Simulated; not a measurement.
# CrSe2Li, PBE: a self-consistent calculation at fixed positions

Program: an electronic-structure code (development build), plane waves with its own PAW datasets. The cell is a known structure type with other elements put in, then strained and with its atoms displaced. It was generated, and needn't be a real material.

## Input

Lengths are in Å, energies in eV and positions fractional. Keys for the starting density, mixing and convergence are left out.

```yaml
crystal:
  lattice:
    - [1.760204, 3.1697, -0.12202]
    - [-1.792387, 3.188281, -0.05767]
    - [-0.112092, -0.180712, 6.299228]
  atoms:
    - { symbol: Cr, position: [0.995881, 0.008328, 0.998449] }
    - { symbol: Se, position: [0.34339, 0.322574, 0.222448] }
    - { symbol: Se, position: [0.656724, 0.679856, 0.772317] }
    - { symbol: Li, position: [0.005042, 0.998104, 0.506662] }
kpoints:
  mp_grid: { grid: [6, 6, 3], shift: [0.5, 0.5, 0.0] }
magnetization:
  spin_polarized: false
scf:
  occupations: { method: fermi_dirac }
  lower_state_search: "off"
hamiltonian:
  pseudopotentials: { kind: paw }
  xc: pbe
basis:
  ecutwfc: 420
```

## Result

- Free energy: -14522.8134 eV per cell, -3630.7034 eV per atom (its zero depends on the PAW datasets)
- Energy extrapolated to zero smearing: -14522.7120 eV per cell
- Valence electrons: 49
- k-points at the start of the run: 54
- Spin: not polarised

Electrons near each atom are the smooth valence density's integral over a sphere (radii in Å: Cr 1.40, Se 1.40, Li 1.40). The spheres may overlap, only waves up to 11 Å⁻¹ are summed, and the values aren't ionic charges.

| Atom | Electrons |
|---|---|
| Cr 1 | 13.39 |
| Se 2 | 15.12 |
| Se 3 | 15.13 |
| Li 4 | 2.72 |

Long-wave Fourier components of the smooth valence density, as its integral over the cell times exp(-iG·r), in electrons:

| h k l | d, Å | Re | Im |
|---|---|---|---|
| 0 0 1 | 6.288 | 14.5 | 0.30 |
| 1 1 0 | 3.175 | 0.08 | -0.21 |
| 0 0 2 | 3.144 | -9.89 | -0.68 |
| 0 1 0 | 3.115 | 1.79 | -0.41 |
| 1 0 0 | 3.084 | -0.89 | 0.19 |
| 1 1 -1 | 2.902 | -12.5 | 0.11 |
| 1 0 -1 | 2.836 | 22.7 | -0.13 |
| 0 1 1 | 2.796 | -12.7 | -0.51 |
| 0 1 -1 | 2.787 | 24.2 | -1.07 |
| 1 1 1 | 2.771 | 22.9 | 0.10 |
| 1 0 1 | 2.706 | -11.4 | 0.15 |
| 1 1 -2 | 2.301 | 13.1 | -0.40 |
| 1 0 -2 | 2.270 | 22.7 | -0.32 |
| 0 1 2 | 2.217 | 11.2 | -0.31 |

This state isn't known to be the ground state.
